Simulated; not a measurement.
# HSiGaSr, r2SCAN: a self-consistent calculation at fixed positions

Program: an electronic-structure code (development build), plane waves with its own PAW datasets. The cell is a known structure type with other elements put in, at an estimated volume. It was generated, and needn't be a real material.

## Input

Lengths are in Å, energies in eV and positions fractional. Keys for the starting density, mixing and convergence are left out.

```yaml
crystal:
  lattice:
    - [4.26443, 0.0, 0.0]
    - [-2.132215, 3.693109, 0.0]
    - [0.0, 0.0, 4.964589]
  atoms:
    - { symbol: H, position: [0.6667, 0.3333, 0.925] }
    - { symbol: Si, position: [0.3333, 0.6667, 0.4337] }
    - { symbol: Ga, position: [0.6667, 0.3333, 0.5568] }
    - { symbol: Sr, position: [0.0, 0.0, 0.0] }
kpoints:
  mp_grid: { grid: [5, 5, 4], shift: [0.0, 0.0, 0.5] }
magnetization:
  spin_polarized: false
scf:
  occupations: { method: fermi_dirac }
  lower_state_search: "off"
hamiltonian:
  pseudopotentials: { kind: paw }
  xc: r2scan
basis:
  ecutwfc: 500
```

## Result

- Free energy: -8002.3218 eV per cell, -2000.5804 eV per atom (its zero depends on the PAW datasets)
- Energy extrapolated to zero smearing: -8002.3213 eV per cell
- Valence electrons: 28
- k-points at the start of the run: 30
- Spin: not polarised

Electrons near each atom are the smooth valence density's integral over a sphere (radii in Å: H 0.66, Si 1.40, Ga 1.40, Sr 1.40). The spheres may overlap, only waves up to 11 Å⁻¹ are summed, and the values aren't ionic charges.

| Atom | Electrons |
|---|---|
| H 1 | 0.68 |
| Si 2 | 3.28 |
| Ga 3 | 12.14 |
| Sr 4 | 8.03 |

Long-wave Fourier components of the smooth valence density, as its integral over the cell times exp(-iG·r), in electrons:

| h k l | d, Å | Re | Im |
|---|---|---|---|
| 0 0 1 | 4.965 | -4.87 | 3.23 |
| 1 0 0 | 3.693 | -0.68 | 7.84 |
| 0 1 0 | 3.693 | -0.68 | -7.84 |
| 1 -1 0 | 3.693 | -0.69 | -7.84 |
| 1 0 1 | 2.963 | 5.50 | -7.46 |
| 1 0 -1 | 2.963 | 12.3 | -4.44 |
| 0 1 1 | 2.963 | 12.3 | 4.44 |
| 0 1 -1 | 2.963 | 5.50 | 7.46 |
| 1 -1 1 | 2.963 | 12.3 | 4.44 |
| 1 -1 -1 | 2.963 | 5.50 | 7.46 |
| 0 0 2 | 2.482 | 10.4 | -4.50 |
| 1 1 0 | 2.132 | 10.5 | 0.00 |
| 1 -2 0 | 2.132 | 10.5 | 0.00 |
| 2 -1 0 | 2.132 | 10.5 | 0.00 |

This state isn't known to be the ground state.
